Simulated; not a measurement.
# La2Sb3, PBE: a self-consistent calculation at fixed positions

Program: an electronic-structure code (development build), plane waves with its own PAW datasets. The cell is a crystal's, with a point defect. It was generated, and needn't be a real material.

## Input

Lengths are in Å, energies in eV and positions fractional. Keys for the starting density, mixing and convergence are left out.

```yaml
crystal:
  lattice:
    - [6.335225, 3.659784, -0.001339]
    - [-2.111898, 3.660055, 0.000813]
    - [-0.001754, 0.000518, 6.898538]
  atoms:
    - { symbol: La, position: [0.960796, 0.977922, 0.023605] }
    - { symbol: La, position: [0.465629, 0.467599, 0.022647] }
    - { symbol: Sb, position: [0.127388, 0.50208, 0.25944] }
    - { symbol: Sb, position: [0.353739, 0.095531, 0.745101] }
    - { symbol: Sb, position: [0.802904, 0.486096, 0.71319] }
kpoints:
  mp_grid: { grid: [3, 4, 3], shift: [0.0, 0.5, 0.5] }
magnetization:
  spin_polarized: false
scf:
  occupations: { method: fermi_dirac }
  lower_state_search: "off"
hamiltonian:
  pseudopotentials: { kind: paw }
  xc: pbe
basis:
  ecutwfc: 420
```

## Result

- Free energy: -31952.6690 eV per cell, -6390.5338 eV per atom (its zero depends on the PAW datasets)
- Energy extrapolated to zero smearing: -31952.5539 eV per cell
- Valence electrons: 67
- k-points at the start of the run: 18
- Spin: not polarised

Electrons near each atom are the smooth valence density's integral over a sphere (radii in Å: La 1.40, Sb 1.40). The spheres may overlap, only waves up to 11 Å⁻¹ are summed, and the values aren't ionic charges.

| Atom | Electrons |
|---|---|
| La 1 | 8.29 |
| La 2 | 8.41 |
| Sb 3 | 13.22 |
| Sb 4 | 13.17 |
| Sb 5 | 12.99 |

Long-wave Fourier components of the smooth valence density, as its integral over the cell times exp(-iG·r), in electrons:

| h k l | d, Å | Re | Im |
|---|---|---|---|
| 1 0 0 | 7.316 | 5.64 | -7.59 |
| 0 0 1 | 6.899 | 13.1 | 10.6 |
| 1 0 -1 | 5.020 | 9.11 | 10.5 |
| 1 0 1 | 5.018 | -11.5 | -13.8 |
| 0 1 0 | 4.226 | -13.2 | -7.55 |
| 1 1 0 | 3.660 | -9.59 | -1.60 |
| 1 -1 0 | 3.658 | -1.35 | -11.7 |
| 2 0 0 | 3.658 | -1.55 | 10.9 |
| 0 1 1 | 3.604 | 9.34 | 8.67 |
| 0 1 -1 | 3.603 | -4.26 | -8.78 |
| 0 0 2 | 3.449 | -18.8 | -6.49 |
| 1 1 1 | 3.233 | 28.2 | -0.63 |
| 1 1 -1 | 3.233 | -9.80 | 11.1 |
| 1 -1 -1 | 3.233 | -14.3 | 1.14 |

This state isn't known to be the ground state.
